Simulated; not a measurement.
# Ir2Rb2Mn2, r2SCAN with spin-orbit coupling: a self-consistent calculation at fixed positions

Program: an electronic-structure code (development build), plane waves with its own PAW datasets. The cell is a known structure type with other elements put in, then strained and with its atoms displaced. It was generated, and needn't be a real material.

## Input

Lengths are in Å, energies in eV and positions fractional. Keys for the starting density, mixing and convergence are left out.

```yaml
crystal:
  lattice:
    - [4.534196, -0.009294, 0.011385]
    - [-0.009294, 4.539685, 0.033788]
    - [0.02036, 0.060426, 8.054068]
  atoms:
    - { symbol: Ir, position: [0.996076, 0.532181, 0.157561] }
    - { symbol: Ir, position: [0.51417, 0.002675, 0.823612] }
    - { symbol: Rb, position: [0.970271, 0.478787, 0.654756] }
    - { symbol: Rb, position: [0.508585, 0.016849, 0.366326] }
    - { symbol: Mn, position: [0.022126, 0.004627, 0.011308] }
    - { symbol: Mn, position: [0.513394, 0.486068, 0.975977] }
kpoints:
  mp_grid: { grid: [4, 4, 3], shift: [0.5, 0.0, 0.5] }
magnetization:
  noncollinear: true
  spin_orbit: true
scf:
  occupations: { method: gaussian, width: 0.1362 }
hamiltonian:
  pseudopotentials: { kind: paw_fr }
  xc: r2scan
basis:
  ecutwfc: 500
```

## Result

- Free energy: -38193.9255 eV per cell, -6365.6543 eV per atom (its zero depends on the PAW datasets)
- Energy extrapolated to zero smearing: -38193.8686 eV per cell
- Valence electrons: 82
- k-points at the start of the run: 24
- Spin: spinor wavefunctions, with every site's spin moment under 0.01 μB

Electrons near each atom are the smooth valence density's integral over a sphere (radii in Å: Ir 1.40, Rb 1.40, Mn 1.40). The spheres may overlap, only waves up to 11 Å⁻¹ are summed, and the values aren't ionic charges.

| Atom | Electrons |
|---|---|
| Ir 1 | 15.76 |
| Ir 2 | 15.77 |
| Rb 3 | 7.50 |
| Rb 4 | 7.48 |
| Mn 5 | 14.24 |
| Mn 6 | 14.21 |

Long-wave Fourier components of the smooth valence density, as its integral over the cell times exp(-iG·r), in electrons:

| h k l | d, Å | Re | Im |
|---|---|---|---|
| 0 0 1 | 8.053 | 34.2 | 2.70 |
| 0 1 0 | 4.539 | 0.35 | -0.45 |
| 1 0 0 | 4.534 | -0.15 | 2.29 |
| 0 0 2 | 4.027 | 7.98 | 0.72 |
| 0 1 1 | 3.980 | 1.03 | 10.7 |
| 1 0 1 | 3.960 | 0.34 | -16.2 |
| 1 0 -1 | 3.942 | 3.54 | 14.7 |
| 0 1 -1 | 3.929 | -4.14 | -9.23 |
| 1 -1 0 | 3.215 | -8.66 | -5.21 |
| 1 1 0 | 3.201 | -8.33 | 0.57 |
| 0 1 2 | 3.035 | 1.43 | 18.9 |
| 1 0 2 | 3.018 | 0.83 | -31.2 |
| 1 0 -2 | 3.003 | 1.75 | 28.0 |
| 1 -1 -1 | 2.993 | 18.0 | -3.19 |

A later search on this cell and these settings reached a lower state, so the state above isn't the ground state.
